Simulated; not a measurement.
# Sr2Ag2AsP, r2SCAN: a self-consistent calculation at fixed positions

Program: an electronic-structure code (development build), plane waves with its own PAW datasets. The cell is a crystal's, with a point defect. It was generated, and needn't be a real material.

## Input

Lengths are in Å, energies in eV and positions fractional. Keys for the starting density, mixing and convergence are left out.

```yaml
crystal:
  lattice:
    - [4.490417, -0.072236, 0.100055]
    - [-2.307767, 3.955832, -0.08555]
    - [0.183166, -0.075088, 8.142691]
  atoms:
    - { symbol: Sr, position: [0.977627, 0.004715, 0.006267] }
    - { symbol: Sr, position: [0.021054, 0.019179, 0.504544] }
    - { symbol: Ag, position: [0.344909, 0.673852, 0.740108] }
    - { symbol: Ag, position: [0.658037, 0.340334, 0.251847] }
    - { symbol: As, position: [0.328169, 0.660316, 0.258014] }
    - { symbol: P, position: [0.672111, 0.335882, 0.754701] }
kpoints:
  mp_grid: { grid: [5, 5, 3], shift: [0.5, 0.0, 0.0] }
magnetization:
  spin_polarized: false
scf:
  occupations: { method: fermi_dirac }
  lower_state_search: "off"
hamiltonian:
  pseudopotentials: { kind: paw }
  xc: r2scan
basis:
  ecutwfc: 500
```

## Result

- Free energy: -27947.1476 eV per cell, -4657.8579 eV per atom (its zero depends on the PAW datasets)
- Energy extrapolated to zero smearing: -27947.1473 eV per cell
- Valence electrons: 78
- k-points at the start of the run: 38
- Spin: not polarised

Electrons near each atom are the smooth valence density's integral over a sphere (radii in Å: Sr 1.40, Ag 1.40, As 1.40, P 1.39). The spheres may overlap, only waves up to 11 Å⁻¹ are summed, and the values aren't ionic charges.

| Atom | Electrons |
|---|---|
| Sr 1 | 8.02 |
| Sr 2 | 8.04 |
| Ag 3 | 18.16 |
| Ag 4 | 18.21 |
| As 5 | 14.21 |
| P 6 | 4.47 |

Long-wave Fourier components of the smooth valence density, as its integral over the cell times exp(-iG·r), in electrons:

| h k l | d, Å | Re | Im |
|---|---|---|---|
| 0 0 1 | 8.136 | -1.91 | -9.81 |
| 0 0 2 | 4.068 | -32.4 | -0.99 |
| 1 -1 0 | 3.946 | -8.55 | 8.29 |
| 0 1 0 | 3.918 | -10.6 | 7.24 |
| 1 0 0 | 3.841 | -11.4 | -7.62 |
| 1 -1 1 | 3.619 | -12.6 | 3.13 |
| 0 1 -1 | 3.554 | 13.4 | -6.42 |
| 1 0 1 | 3.514 | 12.1 | 6.47 |
| 0 1 1 | 3.506 | -11.8 | 5.03 |
| 1 -1 -1 | 3.486 | 13.8 | -3.48 |
| 1 0 -1 | 3.434 | -10.4 | -1.23 |
| 1 -1 2 | 2.902 | 26.3 | -6.50 |
| 0 1 -2 | 2.846 | 25.8 | -7.32 |
| 1 0 2 | 2.835 | 26.5 | 6.59 |

This state isn't known to be the ground state.
